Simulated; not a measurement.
# TiO3Eu, r2SCAN with spin-orbit coupling: a self-consistent calculation at fixed positions

Program: an electronic-structure code (development build), plane waves with its own PAW datasets. The cell is strained, with displaced atoms. It was generated, and needn't be a real material.

## Input

Lengths are in Å, energies in eV and positions fractional. Keys for the starting density, mixing and convergence are left out.

```yaml
crystal:
  lattice:
    - [4.086422, -0.044853, -0.205971]
    - [-0.044853, 3.847398, 0.086122]
    - [-0.205971, 0.086122, 3.812228]
  atoms:
    - { symbol: Ti, position: [0.505755, 0.468033, 0.508298], spin: 1, spin_axis: [-0.05394, 0.02255, 0.99829] }
    - { symbol: O, position: [0.527962, 0.50538, 0.983161] }
    - { symbol: O, position: [0.983405, 0.426072, 0.540775] }
    - { symbol: O, position: [0.55583, 0.006406, 0.552868] }
    - { symbol: Eu, position: [0.047098, 0.019403, 0.984894], spin: -7, spin_axis: [-0.05394, 0.02255, 0.99829] }
kpoints:
  mp_grid: { grid: [5, 5, 5], shift: [0.5, 0.0, 0.0] }
magnetization:
  noncollinear: true
  spin_orbit: true
scf:
  occupations: { method: fermi_dirac }
hamiltonian:
  pseudopotentials: { kind: paw_fr }
  xc: r2scan
basis:
  ecutwfc: 500
```

## Result

- Free energy: -12979.4486 eV per cell, -2595.8897 eV per atom (its zero depends on the PAW datasets)
- Energy extrapolated to zero smearing: -12979.4114 eV per cell
- Valence electrons: 47
- k-points at the start of the run: 125
- Spin: spinor wavefunctions
- Total spin moment of the cell: about (0.4, -0.2, -6.8) μB

Electrons near each atom are the smooth valence density's integral over a sphere (radii in Å: Ti 1.40, O 0.95, Eu 1.40). The spheres may overlap, only waves up to 11 Å⁻¹ are summed, and the values aren't ionic charges. The spin moments are the program's own, under a smooth weight round each atom that overlaps its neighbours', so an atom can show some of a neighbour's spin and they needn't add up to the total.

| Atom | Electrons | Spin moment (x, y, z), μB |
|---|---|---|
| Ti 1 | 12.27 | 0.01, 0.00, -0.11 |
| O 2 | 5.81 | 0.00, 0.00, -0.02 |
| O 3 | 5.77 | 0.00, 0.00, -0.07 |
| O 4 | 5.82 | 0.00, 0.00, -0.04 |
| Eu 5 | 14.84 | 0.34, -0.14, -6.34 |

Long-wave Fourier components of the smooth valence density, as the integral over the cell of the density times exp(-iG·r), in electrons:

| h k l | d, Å | Re | Im |
|---|---|---|---|
| 1 0 0 | 4.069 | -2.01 | 0.05 |
| 0 1 0 | 3.844 | -1.29 | -5.48 |
| 0 0 1 | 3.794 | -1.53 | 5.05 |
| 1 0 -1 | 2.930 | 11.8 | -3.95 |
| 1 -1 0 | 2.821 | 11.8 | -0.99 |
| 1 1 0 | 2.768 | 11.5 | -4.15 |
| 0 1 1 | 2.761 | 11.6 | 2.89 |
| 0 1 -1 | 2.644 | 9.74 | 1.95 |
| 1 0 1 | 2.642 | 9.88 | -4.04 |
| 1 -1 -1 | 2.385 | 13.0 | -2.20 |
| 1 1 -1 | 2.279 | 10.4 | -3.45 |
| 1 1 1 | 2.196 | 10.6 | -4.41 |
| 1 -1 1 | 2.159 | 10.5 | -3.15 |
| 2 0 0 | 2.034 | 18.5 | -6.27 |

This state isn't known to be the ground state.
